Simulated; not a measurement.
# Si2Al2Sr3, a composed functional: a self-consistent calculation at fixed positions

Program: an electronic-structure code (development build), plane waves with its own PAW datasets. The cell is disordered. It was generated, and needn't be a real material.

## Input

Lengths are in Å, energies in eV and positions fractional. Keys for the starting density, mixing and convergence are left out.

```yaml
crystal:
  lattice:
    - [6.859922, 0.400296, -0.232937]
    - [0.31703, 4.152968, -0.497277]
    - [-0.813032, 0.465126, 6.986451]
  atoms:
    - { symbol: Si, position: [0.894332, 0.844487, 0.595414] }
    - { symbol: Si, position: [0.598511, 0.526192, 0.852215] }
    - { symbol: Al, position: [0.403259, 0.17358, 0.064168] }
    - { symbol: Al, position: [0.390327, 0.67926, 0.358658] }
    - { symbol: Sr, position: [0.242232, 0.236765, 0.630131] }
    - { symbol: Sr, position: [0.800203, 0.333678, 0.288324] }
    - { symbol: Sr, position: [0.06466, 0.746345, 0.006836] }
kpoints:
  mp_grid: { grid: [3, 4, 3], shift: [0.0, 0.5, 0.0] }
magnetization:
  spin_polarized: false
scf:
  occupations: { method: fermi_dirac, width: 0.0129 }
  lower_state_search: "off"
hamiltonian:
  pseudopotentials: { kind: paw }
  xc: { exchange: { rpbe: 0.65, pbe: 0.35 }, correlation: lda }
basis:
  ecutwfc: 420
```

## Result

- Free energy: -13181.7809 eV per cell, -1883.1116 eV per atom (its zero depends on the PAW datasets)
- Energy extrapolated to zero smearing: -13181.7789 eV per cell
- Valence electrons: 44
- k-points at the start of the run: 18
- Spin: not polarised

Electrons near each atom are the smooth valence density's integral over a sphere (radii in Å: Si 1.40, Al 1.40, Sr 1.40). The spheres may overlap, only waves up to 11 Å⁻¹ are summed, and the values aren't ionic charges.

| Atom | Electrons |
|---|---|
| Si 1 | 3.10 |
| Si 2 | 2.93 |
| Al 3 | 2.00 |
| Al 4 | 1.91 |
| Sr 5 | 8.15 |
| Sr 6 | 8.15 |
| Sr 7 | 8.15 |

Long-wave Fourier components of the smooth valence density, as its integral over the cell times exp(-iG·r), in electrons:

| h k l | d, Å | Re | Im |
|---|---|---|---|
| 0 0 1 | 6.968 | 0.53 | -0.50 |
| 1 0 0 | 6.745 | 6.87 | -2.53 |
| 1 0 -1 | 5.220 | -6.23 | 0.74 |
| 1 0 1 | 4.543 | 10.2 | -1.28 |
| 0 1 0 | 4.151 | -3.66 | -3.27 |
| 1 1 0 | 3.760 | 1.48 | 0.95 |
| 0 1 -1 | 3.634 | 0.10 | 5.74 |
| 0 1 1 | 3.503 | -1.93 | 10.4 |
| 0 0 2 | 3.484 | 0.94 | -3.05 |
| 1 1 -1 | 3.480 | 7.60 | 11.9 |
| 2 0 0 | 3.373 | -4.77 | 0.36 |
| 1 -1 0 | 3.347 | 0.64 | -7.29 |
| 1 0 -2 | 3.286 | 11.2 | -3.99 |
| 2 0 -1 | 3.215 | 3.82 | -6.33 |

This state isn't known to be the ground state.
